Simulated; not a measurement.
# P2Fe2Se6, PBE: a self-consistent calculation at fixed positions

Program: an electronic-structure code (development build), plane waves with its own PAW datasets. The cell is strained, with displaced atoms. It was generated, and needn't be a real material.

## Input

Lengths are in Å, energies in eV and positions fractional. Keys for the starting density, mixing and convergence are left out.

```yaml
crystal:
  lattice:
    - [6.206929, 0.02898, -0.026202]
    - [-3.078367, 5.37117, 0.040971]
    - [-3.122702, 1.814632, 6.646956]
  atoms:
    - { symbol: P, position: [0.568982, 0.452718, 0.662634] }
    - { symbol: Fe, position: [0.84014, 0.183922, 0.47963] }
    - { symbol: Fe, position: [0.159727, 0.79567, 0.50627] }
    - { symbol: Se, position: [0.583566, 0.061178, 0.752718] }
    - { symbol: Se, position: [0.973303, 0.768552, 0.760429] }
    - { symbol: Se, position: [0.197837, 0.424749, 0.742622] }
    - { symbol: P, position: [0.424422, 0.562637, 0.325598] }
    - { symbol: Se, position: [0.435023, 0.898825, 0.275444] }
    - { symbol: Se, position: [0.047799, 0.258312, 0.213629] }
    - { symbol: Se, position: [0.764403, 0.590053, 0.24699] }
kpoints:
  mp_grid: { grid: [4, 4, 3], shift: [0.0, 0.0, 0.0] }
magnetization:
  spin_polarized: false
scf:
  occupations: { method: fermi_dirac }
  lower_state_search: "off"
hamiltonian:
  pseudopotentials: { kind: paw }
  xc: pbe
basis:
  ecutwfc: 420
```

## Result

- Free energy: -43285.3691 eV per cell, -4328.5369 eV per atom (its zero depends on the PAW datasets)
- Energy extrapolated to zero smearing: -43285.2345 eV per cell
- Valence electrons: 138
- k-points at the start of the run: 26
- Spin: not polarised

Electrons near each atom are the smooth valence density's integral over a sphere (radii in Å: P 1.39, Fe 1.40, Se 1.40). The spheres may overlap, only waves up to 11 Å⁻¹ are summed, and the values aren't ionic charges.

| Atom | Electrons |
|---|---|
| P 1 | 4.68 |
| Fe 2 | 15.39 |
| Fe 3 | 15.55 |
| Se 4 | 14.96 |
| Se 5 | 14.91 |
| Se 6 | 14.96 |
| P 7 | 5.43 |
| Se 8 | 15.43 |
| Se 9 | 14.96 |
| Se 10 | 14.98 |

Long-wave Fourier components of the smooth valence density, as its integral over the cell times exp(-iG·r), in electrons:

| h k l | d, Å | Re | Im |
|---|---|---|---|
| 0 0 1 | 6.624 | -31.5 | -0.94 |
| 1 0 0 | 5.208 | 16.9 | 0.22 |
| 1 -1 -1 | 5.188 | 9.99 | 3.12 |
| 0 1 0 | 5.184 | 4.06 | 4.98 |
| 0 1 1 | 4.755 | -8.06 | -0.99 |
| 1 0 -1 | 4.749 | -14.0 | -2.67 |
| 1 -1 0 | 4.690 | -23.5 | 7.73 |
| 1 -1 -2 | 3.665 | -6.96 | 2.64 |
| 1 0 1 | 3.652 | 0.60 | 4.40 |
| 0 1 -1 | 3.633 | -6.76 | -6.10 |
| 0 0 2 | 3.312 | -45.3 | 0.83 |
| 0 1 2 | 3.214 | 3.35 | 2.67 |
| 1 0 -2 | 3.204 | 11.6 | 5.03 |
| 1 -1 1 | 3.173 | 20.5 | -2.95 |

This state isn't known to be the ground state.
